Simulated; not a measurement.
# Te2CuIr, PBE: a self-consistent calculation at fixed positions

Program: an electronic-structure code (development build), plane waves with its own PAW datasets. The cell is a known structure type with other elements put in, then strained and with its atoms displaced. It was generated, and needn't be a real material.

## Input

Lengths are in Å, energies in eV and positions fractional. Keys for the starting density, mixing and convergence are left out.

```yaml
crystal:
  lattice:
    - [3.073774, 0.000474, 0.003263]
    - [0.000616, 4.006788, -0.002322]
    - [0.00719, -0.003942, 6.765333]
  atoms:
    - { symbol: Te, position: [0.476915, 0.492921, 0.78484] }
    - { symbol: Cu, position: [0.481195, 0.01, 0.525686] }
    - { symbol: Ir, position: [0.027864, 0.509801, 0.470583] }
    - { symbol: Te, position: [0.021406, 0.991389, 0.234092] }
kpoints:
  mp_grid: { grid: [6, 5, 3], shift: [0.5, 0.5, 0.0] }
magnetization:
  spin_polarized: false
scf:
  occupations: { method: fermi_dirac }
  lower_state_search: "off"
hamiltonian:
  pseudopotentials: { kind: paw }
  xc: pbe
basis:
  ecutwfc: 420
```

## Result

- Free energy: -32519.2347 eV per cell, -8129.8087 eV per atom (its zero depends on the PAW datasets)
- Energy extrapolated to zero smearing: -32519.1914 eV per cell
- Valence electrons: 68
- k-points at the start of the run: 45
- Spin: not polarised

Electrons near each atom are the smooth valence density's integral over a sphere (radii in Å: Te 1.40, Cu 1.40, Ir 1.40). The spheres may overlap, only waves up to 11 Å⁻¹ are summed, and the values aren't ionic charges.

| Atom | Electrons |
|---|---|
| Te 1 | 14.23 |
| Cu 2 | 19.20 |
| Ir 3 | 16.35 |
| Te 4 | 14.35 |

Long-wave Fourier components of the smooth valence density, as its integral over the cell times exp(-iG·r), in electrons:

| h k l | d, Å | Re | Im |
|---|---|---|---|
| 0 0 1 | 6.765 | -28.1 | -0.18 |
| 0 1 0 | 4.007 | 3.75 | -0.13 |
| 0 1 -1 | 3.449 | -6.61 | 16.2 |
| 0 1 1 | 3.446 | -4.03 | -15.7 |
| 0 0 2 | 3.383 | 5.43 | 1.53 |
| 1 0 0 | 3.074 | -4.61 | -6.19 |
| 1 0 1 | 2.801 | 3.80 | -18.2 |
| 1 0 -1 | 2.796 | 3.73 | 23.9 |
| 0 1 -2 | 2.586 | 4.57 | 11.9 |
| 0 1 2 | 2.583 | 4.12 | -12.8 |
| 1 1 0 | 2.439 | -5.51 | 1.95 |
| 1 -1 0 | 2.438 | -5.50 | -2.14 |
| 1 -1 1 | 2.296 | 19.9 | 0.76 |
| 1 1 1 | 2.295 | 20.0 | -1.70 |

This state isn't known to be the ground state.
